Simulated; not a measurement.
# Er2, r2SCAN: a self-consistent calculation at fixed positions

Program: an electronic-structure code (development build), plane waves with its own PAW datasets. The cell is a known structure type with other elements put in, at an estimated volume. It was generated, and needn't be a real material.

## Input

Lengths are in Å, energies in eV and positions fractional. Keys for the starting density, mixing and convergence are left out.

```yaml
crystal:
  lattice:
    - [3.506469, 0.0, 0.0]
    - [-1.753234, 3.036692, 0.0]
    - [0.0, 0.0, 5.534453]
  atoms:
    - { symbol: Er, position: [0.3333, 0.6667, 0.25] }
    - { symbol: Er, position: [0.6666, 0.3333, 0.75] }
kpoints:
  mp_grid: { grid: [6, 6, 3], shift: [0.0, 0.0, 0.0] }
magnetization:
  spin_polarized: false
scf:
  occupations: { method: fermi_dirac }
  lower_state_search: standard
hamiltonian:
  pseudopotentials: { kind: paw }
  xc: r2scan
basis:
  ecutwfc: 500
```

## Result

- Free energy: -24193.2438 eV per cell, -12096.6219 eV per atom (its zero depends on the PAW datasets)
- Energy extrapolated to zero smearing: -24192.8853 eV per cell
- Valence electrons: 44
- k-points at the start of the run: 56 (the crystal's symmetry wasn't imposed)
- Spin: not polarised

Electrons near each atom are the smooth valence density's integral over a sphere (radii in Å: Er 1.40). The spheres may overlap, only waves up to 11 Å⁻¹ are summed, and the values aren't ionic charges.

| Atom | Electrons |
|---|---|
| Er 1 | 20.03 |
| Er 2 | 20.03 |

Long-wave Fourier components of the smooth valence density, as its integral over the cell times exp(-iG·r), in electrons:

| h k l | d, Å | Re | Im |
|---|---|---|---|
| 0 1 0 | 3.037 | -14.5 | 0.00 |
| 1 0 0 | 3.037 | -14.6 | 0.00 |
| 1 -1 0 | 3.037 | -14.6 | 0.00 |
| 0 0 2 | 2.767 | -27.4 | 0.00 |
| 0 1 1 | 2.662 | 23.2 | 0.00 |
| 0 1 -1 | 2.662 | -23.2 | 0.00 |
| 1 0 1 | 2.662 | -23.2 | -0.01 |
| 1 0 -1 | 2.662 | 23.2 | 0.01 |
| 1 -1 1 | 2.662 | 23.2 | 0.01 |
| 1 -1 -1 | 2.662 | -23.2 | -0.01 |
| 0 1 2 | 2.045 | 10.6 | 0.00 |
| 0 1 -2 | 2.045 | 10.6 | 0.00 |
| 1 0 2 | 2.045 | 10.6 | 0.00 |
| 1 0 -2 | 2.045 | 10.6 | 0.00 |

This state isn't known to be the ground state.
